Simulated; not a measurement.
# ScMg2P2, PBE: a self-consistent calculation at fixed positions

Program: an electronic-structure code (development build), plane waves with its own PAW datasets. The cell is a known structure type with other elements put in, then strained and with its atoms displaced. It was generated, and needn't be a real material.

## Input

Lengths are in Å, energies in eV and positions fractional. Keys for the starting density, mixing and convergence are left out.

```yaml
crystal:
  lattice:
    - [2.02101, 3.515826, -0.002263]
    - [-2.030608, 3.521368, -0.003389]
    - [0.00185, -0.005361, 6.661175]
  atoms:
    - { symbol: Sc, position: [0.912244, 0.050631, 0.022042] }
    - { symbol: Mg, position: [0.38756, 0.262778, 0.619529] }
    - { symbol: Mg, position: [0.635602, 0.658231, 0.361722] }
    - { symbol: P, position: [0.361345, 0.341755, 0.25509] }
    - { symbol: P, position: [0.663135, 0.683285, 0.769702] }
kpoints:
  mp_grid: { grid: [5, 5, 3], shift: [0.5, 0.5, 0.0] }
magnetization:
  spin_polarized: false
scf:
  occupations: { method: fermi_dirac, width: 0.0161 }
  lower_state_search: "off"
hamiltonian:
  pseudopotentials: { kind: paw }
  xc: pbe
basis:
  ecutwfc: 420
```

## Result

- Free energy: -7497.7951 eV per cell, -1499.5590 eV per atom (its zero depends on the PAW datasets)
- Energy extrapolated to zero smearing: -7497.7945 eV per cell
- Valence electrons: 41
- k-points at the start of the run: 38
- Spin: not polarised

Electrons near each atom are the smooth valence density's integral over a sphere (radii in Å: Sc 1.40, Mg 1.40, P 1.39). The spheres may overlap, only waves up to 11 Å⁻¹ are summed, and the values aren't ionic charges.

| Atom | Electrons |
|---|---|
| Sc 1 | 9.51 |
| Mg 2 | 9.28 |
| Mg 3 | 9.35 |
| P 4 | 4.84 |
| P 5 | 4.63 |

Long-wave Fourier components of the smooth valence density, as its integral over the cell times exp(-iG·r), in electrons:

| h k l | d, Å | Re | Im |
|---|---|---|---|
| 0 0 1 | 6.661 | -2.65 | -2.07 |
| 1 1 0 | 3.519 | -1.70 | 0.88 |
| 0 1 0 | 3.515 | -0.33 | -3.25 |
| 1 0 0 | 3.507 | -7.65 | 4.78 |
| 0 0 2 | 3.331 | 1.28 | -1.24 |
| 1 1 -1 | 3.113 | 16.0 | 4.30 |
| 0 1 -1 | 3.111 | 3.29 | -2.50 |
| 1 1 1 | 3.109 | 4.95 | -1.41 |
| 0 1 1 | 3.107 | 14.7 | 1.66 |
| 1 0 -1 | 3.104 | 7.84 | 4.20 |
| 1 0 1 | 3.103 | 17.1 | 3.02 |
| 1 1 -2 | 2.421 | -6.02 | 1.83 |
| 0 1 -2 | 2.419 | 18.3 | 1.54 |
| 1 1 2 | 2.417 | 17.2 | 2.90 |

This state isn't known to be the ground state.
